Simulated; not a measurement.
# YIr, PBE: a self-consistent calculation at fixed positions

Program: an electronic-structure code (development build), plane waves with its own PAW datasets. The system is an isolated atom, molecule or cluster in a periodic box.

## Input

Lengths are in Å, energies in eV and positions fractional. Keys for the starting density, mixing and convergence are left out.

```yaml
crystal:
  lattice:
    - [8.694225, 0.0, 0.0]
    - [0.0, 12.119842, 0.0]
    - [0.0, 0.0, 10.444333]
  atoms:
    - { symbol: "Y", position: [0.511578745, 0.650073963, 0.416226044], spin: 1.0 }
    - { symbol: Ir, position: [0.488421255, 0.349926037, 0.583773956], spin: -3.0 }
kpoints:
  mp_grid: { grid: [1, 1, 1], shift: [0.0, 0.0, 0.0] }
magnetization:
  spin_polarized: true
scf:
  occupations: { method: gaussian, width: 0.0189 }
hamiltonian:
  pseudopotentials: { kind: paw }
  xc: pbe
basis:
  ecutwfc: 420
```

## Result

- Free energy: -15773.7683 eV per cell, -7886.8842 eV per atom (its zero depends on the PAW datasets)
- Energy extrapolated to zero smearing: -15773.7683 eV per cell
- Valence electrons: 28
- k-points at the start of the run: 1
- Spin: collinear
- Total spin moment of the cell: about -2.0 μB

Electrons near each atom are the smooth valence density's integral over a sphere (radii in Å: Y 1.40, Ir 1.40). The spheres may overlap, only waves up to 11 Å⁻¹ are summed, and the values aren't ionic charges. The spin moments are the program's own, from other spheres that don't overlap.

| Atom | Electrons | Spin moment, μB |
|---|---|---|
| Y 1 | 8.59 | 0.29 |
| Ir 2 | 15.34 | -2.27 |

Long-wave Fourier components of the smooth valence density, as its integral over the cell times exp(-iG·r), in electrons:

| h k l | d, Å | Re | Im |
|---|---|---|---|
| 0 1 0 | 12.120 | -15.7 | -5.30 |
| 0 0 1 | 10.444 | -22.7 | 3.30 |
| 1 0 0 | 8.694 | -25.4 | -0.48 |
| 0 1 1 | 7.912 | 22.9 | 2.63 |
| 0 1 -1 | 7.912 | 2.67 | 6.43 |
| 1 1 0 | 7.064 | 12.9 | 5.49 |
| 1 -1 0 | 7.064 | 15.8 | -4.94 |
| 1 0 1 | 6.682 | 21.6 | -2.83 |
| 1 0 -1 | 6.682 | 19.8 | 3.64 |
| 0 2 0 | 6.060 | -7.09 | 5.97 |
| 1 1 1 | 5.852 | -20.3 | -2.99 |
| 1 1 -1 | 5.852 | -0.81 | -6.30 |
| 1 -1 1 | 5.852 | -4.12 | 6.21 |
| 1 -1 -1 | 5.852 | -21.7 | 2.14 |

This state isn't known to be the ground state.
